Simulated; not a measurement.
# Ba2PdO3, PBE: a self-consistent calculation at fixed positions

Program: an electronic-structure code (development build), plane waves with its own PAW datasets. The cell is strained, with displaced atoms. It was generated, and needn't be a real material.

## Input

Lengths are in Å, energies in eV and positions fractional. Keys for the starting density, mixing and convergence are left out.

```yaml
crystal:
  lattice:
    - [0.010127, 0.035601, 3.771981]
    - [0.014849, -3.970452, -0.037864]
    - [6.661026, 1.943159, -1.849457]
  atoms:
    - { symbol: Ba, position: [0.347813, 0.35375, 0.707985] }
    - { symbol: Ba, position: [0.646276, 0.652556, 0.28985] }
    - { symbol: Pd, position: [0.997919, 0.997582, 0.997079] }
    - { symbol: O, position: [0.002425, 0.498536, 0.007981] }
    - { symbol: O, position: [0.164582, 0.159125, 0.302913] }
    - { symbol: O, position: [0.839873, 0.844402, 0.690219] }
kpoints:
  mp_grid: { grid: [5, 5, 3], shift: [0.0, 0.0, 0.5] }
magnetization:
  spin_polarized: false
scf:
  occupations: { method: cold, width: 0.0216 }
  lower_state_search: "off"
hamiltonian:
  pseudopotentials: { kind: paw }
  xc: pbe
basis:
  ecutwfc: 420
```

## Result

- Free energy: -20578.4187 eV per cell, -3429.7365 eV per atom (its zero depends on the PAW datasets)
- Energy extrapolated to zero smearing: -20578.4187 eV per cell
- Valence electrons: 56
- k-points at the start of the run: 38
- Spin: not polarised

Electrons near each atom are the smooth valence density's integral over a sphere (radii in Å: Ba 1.40, Pd 1.40, O 0.95). The spheres may overlap, only waves up to 11 Å⁻¹ are summed, and the values aren't ionic charges.

| Atom | Electrons |
|---|---|
| Ba 1 | 7.45 |
| Ba 2 | 7.47 |
| Pd 3 | 17.68 |
| O 4 | 5.72 |
| O 5 | 5.63 |
| O 6 | 5.63 |

Long-wave Fourier components of the smooth valence density, as its integral over the cell times exp(-iG·r), in electrons:

| h k l | d, Å | Re | Im |
|---|---|---|---|
| 0 0 1 | 6.673 | 14.1 | -0.12 |
| 0 1 0 | 3.813 | 8.15 | 0.23 |
| 0 1 -1 | 3.797 | 8.21 | -0.39 |
| 1 0 0 | 3.635 | 17.8 | -0.08 |
| 1 0 -1 | 3.624 | 18.4 | -0.19 |
| 0 0 2 | 3.337 | 2.58 | -0.42 |
| 0 1 1 | 2.973 | 4.56 | 0.41 |
| 0 1 -2 | 2.951 | 4.49 | -0.48 |
| 1 0 1 | 2.885 | 12.8 | 0.15 |
| 1 0 -2 | 2.869 | 12.8 | 0.61 |
| 1 -1 0 | 2.761 | 20.9 | 0.28 |
| 1 1 -1 | 2.709 | 20.3 | -0.52 |
| 1 -1 -1 | 2.552 | 2.15 | -0.29 |
| 1 -1 1 | 2.550 | 1.70 | 0.35 |

This state isn't known to be the ground state.
